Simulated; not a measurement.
# Ca2NiRuGe2H2, r2SCAN +U: a self-consistent calculation at fixed positions

Program: an electronic-structure code (development build), plane waves with its own PAW datasets. The cell is a crystal's, with a point defect. It was generated, and needn't be a real material.

## Input

Lengths are in Å, energies in eV and positions fractional. Keys for the starting density, mixing and convergence are left out.

```yaml
crystal:
  lattice:
    - [3.922453, -0.004237, -0.002436]
    - [-0.004237, 3.908519, 0.020567]
    - [-0.004724, 0.039887, 7.722704]
  atoms:
    - { symbol: Ca, position: [0.227265, 0.258311, 0.136361], spin: 0.0 }
    - { symbol: Ca, position: [0.739716, 0.764804, 0.840239], spin: 0.0 }
    - { symbol: Ni, position: [0.722717, 0.252066, 0.494981], spin: 2.0 }
    - { symbol: Ru, position: [0.238488, 0.773696, 0.503414], spin: 2.0 }
    - { symbol: Ge, position: [0.228678, 0.207556, 0.66346], spin: 0.0 }
    - { symbol: Ge, position: [0.744309, 0.75521, 0.352483], spin: 0.0 }
    - { symbol: H, position: [0.759933, 0.252688, 0.001756], spin: 0.0 }
    - { symbol: H, position: [0.270473, 0.749788, 0.015271], spin: 0.0 }
kpoints:
  mp_grid: { grid: [5, 5, 3], shift: [0.0, 0.5, 0.0] }
magnetization:
  spin_polarized: true
scf:
  occupations: { method: fermi_dirac }
  lower_state_search: "off"
hamiltonian:
  pseudopotentials: { kind: paw }
  xc: r2scan
  hubbard:
    projectors: all-electron-ortho-atomic
    sites:
      - { species: Ni, l: d, u_eff: 4.74 }
      - { species: Ru, l: d, u_eff: 1.27 }
basis:
  ecutwfc: 500
```

## Result

- Free energy: -24017.4094 eV per cell, -3002.1762 eV per atom (its zero depends on the PAW datasets)
- Energy extrapolated to zero smearing: -24017.3799 eV per cell
- Valence electrons: 84
- k-points at the start of the run: 38
- Spin: collinear, with every site's spin moment under 0.01 μB

Electrons near each atom are the smooth valence density's integral over a sphere (radii in Å: Ca 1.40, Ni 1.38, Ru 1.40, Ge 1.40, H 0.66). The spheres may overlap, only waves up to 11 Å⁻¹ are summed, and the values aren't ionic charges.

| Atom | Electrons |
|---|---|
| Ca 1 | 8.50 |
| Ca 2 | 8.49 |
| Ni 3 | 18.17 |
| Ru 4 | 15.76 |
| Ge 5 | 13.70 |
| Ge 6 | 13.66 |
| H 7 | 0.68 |
| H 8 | 0.69 |

Long-wave Fourier components of the smooth valence density, as its integral over the cell times exp(-iG·r), in electrons:

| h k l | d, Å | Re | Im |
|---|---|---|---|
| 0 0 1 | 7.722 | -34.0 | 1.18 |
| 1 0 0 | 3.922 | -0.19 | 3.29 |
| 0 1 0 | 3.908 | 5.12 | -3.15 |
| 0 0 2 | 3.861 | 16.6 | 0.51 |
| 0 1 1 | 3.502 | 3.37 | 4.81 |
| 1 0 -1 | 3.499 | -6.42 | -5.67 |
| 1 0 1 | 3.495 | 9.45 | -4.48 |
| 0 1 -1 | 3.473 | -9.41 | -0.92 |
| 1 -1 0 | 2.772 | 5.45 | -3.07 |
| 1 1 0 | 2.766 | -4.69 | -2.77 |
| 0 1 2 | 2.761 | -25.4 | -5.43 |
| 1 0 -2 | 2.753 | 25.9 | 6.86 |
| 1 0 2 | 2.750 | -30.1 | 1.69 |
| 0 1 -2 | 2.733 | 24.8 | -3.02 |

This state isn't known to be the ground state.
